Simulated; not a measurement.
# Hf2Sn2Ni2Ag2Be4, BLYP: a self-consistent calculation at fixed positions

Program: an electronic-structure code (development build), plane waves with its own PAW datasets. The cell is a stack of two films. It was generated, and needn't be a real material.

## Input

Lengths are in Å, energies in eV and positions fractional. Keys for the starting density, mixing and convergence are left out.

```yaml
crystal:
  lattice:
    - [4.383781, -0.075053, 0.000275]
    - [2.256888, -3.853497, -0.025839]
    - [0.000674, 0.073473, 10.9277]
  atoms:
    - { symbol: Hf, position: [0.743188, 0.235601, 0.157824] }
    - { symbol: Hf, position: [0.107004, 0.59334, 0.48858] }
    - { symbol: Sn, position: [0.443427, 0.884821, 0.083599] }
    - { symbol: Sn, position: [0.791526, 0.22184, 0.401122] }
    - { symbol: Ni, position: [0.143664, 0.54148, 0.214371] }
    - { symbol: Ni, position: [0.439947, 0.891698, 0.537603] }
    - { symbol: Ag, position: [0.417985, 0.063962, 0.819558] }
    - { symbol: Ag, position: [0.735991, 0.356951, 0.936938] }
    - { symbol: Be, position: [0.966488, 0.44742, 0.707107] }
    - { symbol: Be, position: [0.923752, 0.019824, 0.709379] }
    - { symbol: Be, position: [0.067477, 0.702967, 0.876324] }
    - { symbol: Be, position: [0.408881, 0.530948, 0.710582] }
kpoints:
  mp_grid: { grid: [5, 5, 2], shift: [0.5, 0.5, 0.0] }
magnetization:
  spin_polarized: false
scf:
  occupations: { method: fermi_dirac }
  lower_state_search: "off"
hamiltonian:
  pseudopotentials: { kind: paw }
  xc: blyp
basis:
  ecutwfc: 420
```

## Result

- Free energy: -70845.6380 eV per cell, -5903.8032 eV per atom (its zero depends on the PAW datasets)
- Energy extrapolated to zero smearing: -70845.5545 eV per cell
- Valence electrons: 162
- k-points at the start of the run: 26
- Spin: not polarised

Electrons near each atom are the smooth valence density's integral over a sphere (radii in Å: Hf 1.40, Sn 1.40, Ni 1.38, Ag 1.40, Be 1.31). The spheres may overlap, only waves up to 11 Å⁻¹ are summed, and the values aren't ionic charges.

| Atom | Electrons |
|---|---|
| Hf 1 | 24.53 |
| Hf 2 | 24.27 |
| Sn 3 | 12.66 |
| Sn 4 | 12.64 |
| Ni 5 | 17.75 |
| Ni 6 | 17.70 |
| Ag 7 | 18.40 |
| Ag 8 | 18.46 |
| Be 9 | 2.22 |
| Be 10 | 2.11 |
| Be 11 | 1.87 |
| Be 12 | 2.19 |

Long-wave Fourier components of the smooth valence density, as its integral over the cell times exp(-iG·r), in electrons:

| h k l | d, Å | Re | Im |
|---|---|---|---|
| 0 0 1 | 10.927 | 0.78 | -19.9 |
| 0 0 2 | 5.463 | 19.9 | -7.37 |
| 1 1 0 | 3.857 | 4.37 | 4.32 |
| 0 1 0 | 3.814 | -5.47 | -15.1 |
| 1 0 0 | 3.745 | -8.67 | 3.16 |
| 1 1 -1 | 3.644 | -3.24 | 6.82 |
| 0 0 3 | 3.642 | -63.1 | 3.30 |
| 1 1 1 | 3.630 | 34.3 | -37.5 |
| 0 1 -1 | 3.616 | 12.1 | -47.7 |
| 0 1 1 | 3.586 | -2.28 | -9.36 |
| 1 0 1 | 3.550 | -5.81 | 5.20 |
| 1 0 -1 | 3.535 | -25.5 | 44.2 |
| 1 1 -2 | 3.160 | 2.76 | -12.2 |
| 0 1 -2 | 3.147 | -13.8 | 21.1 |

This state isn't known to be the ground state.
